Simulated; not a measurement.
# V2C2, BLYP with spin-orbit coupling: a self-consistent calculation at fixed positions

Program: an electronic-structure code (development build), plane waves with its own PAW datasets. The cell is strained, with displaced atoms. It was generated, and needn't be a real material.

## Input

Lengths are in Å, energies in eV and positions fractional. Keys for the starting density, mixing and convergence are left out.

```yaml
crystal:
  lattice:
    - [-2.156595, -0.002975, 2.148597]
    - [2.147121, -0.004759, 2.139123]
    - [-0.001784, 4.312361, -0.007734]
  atoms:
    - { symbol: V, position: [0.039791, 0.01918, 0.066241], spin: 2, spin_axis: [-0.00041, 1.0, -0.00179] }
    - { symbol: V, position: [0.451295, 0.525257, 0.493511], spin: 2, spin_axis: [-0.00041, 1.0, -0.00179] }
    - { symbol: C, position: [0.999276, 0.020181, 0.535359] }
    - { symbol: C, position: [0.480204, 0.605647, 0.010688] }
kpoints:
  mp_grid: { grid: [6, 6, 4], shift: [0.5, 0.0, 0.5] }
magnetization:
  noncollinear: true
  spin_orbit: true
scf:
  occupations: { method: fermi_dirac }
hamiltonian:
  pseudopotentials: { kind: paw_fr }
  xc: blyp
basis:
  ecutwfc: 420
```

## Result

- Free energy: -6342.2760 eV per cell, -1585.5690 eV per atom (its zero depends on the PAW datasets)
- Energy extrapolated to zero smearing: -6342.2309 eV per cell
- Valence electrons: 34
- k-points at the start of the run: 144
- Spin: spinor wavefunctions, with every site's spin moment under 0.01 μB

Electrons near each atom are the smooth valence density's integral over a sphere (radii in Å: V 1.40, C 1.06). The spheres may overlap, only waves up to 11 Å⁻¹ are summed, and the values aren't ionic charges.

| Atom | Electrons |
|---|---|
| V 1 | 12.93 |
| V 2 | 12.74 |
| C 3 | 3.92 |
| C 4 | 3.97 |

Long-wave Fourier components of the smooth valence density, as the integral over the cell of the density times exp(-iG·r), in electrons:

| h k l | d, Å | Re | Im |
|---|---|---|---|
| 0 0 1 | 4.312 | -0.79 | -4.11 |
| 1 0 0 | 3.044 | 0.15 | -5.00 |
| 0 1 0 | 3.031 | 0.56 | 1.56 |
| 1 0 -1 | 2.489 | 10.2 | 2.27 |
| 1 0 1 | 2.485 | 8.53 | -1.69 |
| 0 1 -1 | 2.483 | 10.4 | 1.61 |
| 0 1 1 | 2.476 | 10.0 | -2.54 |
| 0 0 2 | 2.156 | 13.1 | -4.90 |
| 1 -1 0 | 2.152 | 14.1 | 3.21 |
| 1 1 0 | 2.144 | 14.5 | -2.27 |
| 1 -1 1 | 1.926 | -0.41 | -4.63 |
| 1 -1 -1 | 1.925 | -0.14 | -0.15 |
| 1 1 -1 | 1.923 | -0.06 | -0.88 |
| 1 1 1 | 1.917 | -1.60 | -5.15 |

This state isn't known to be the ground state.
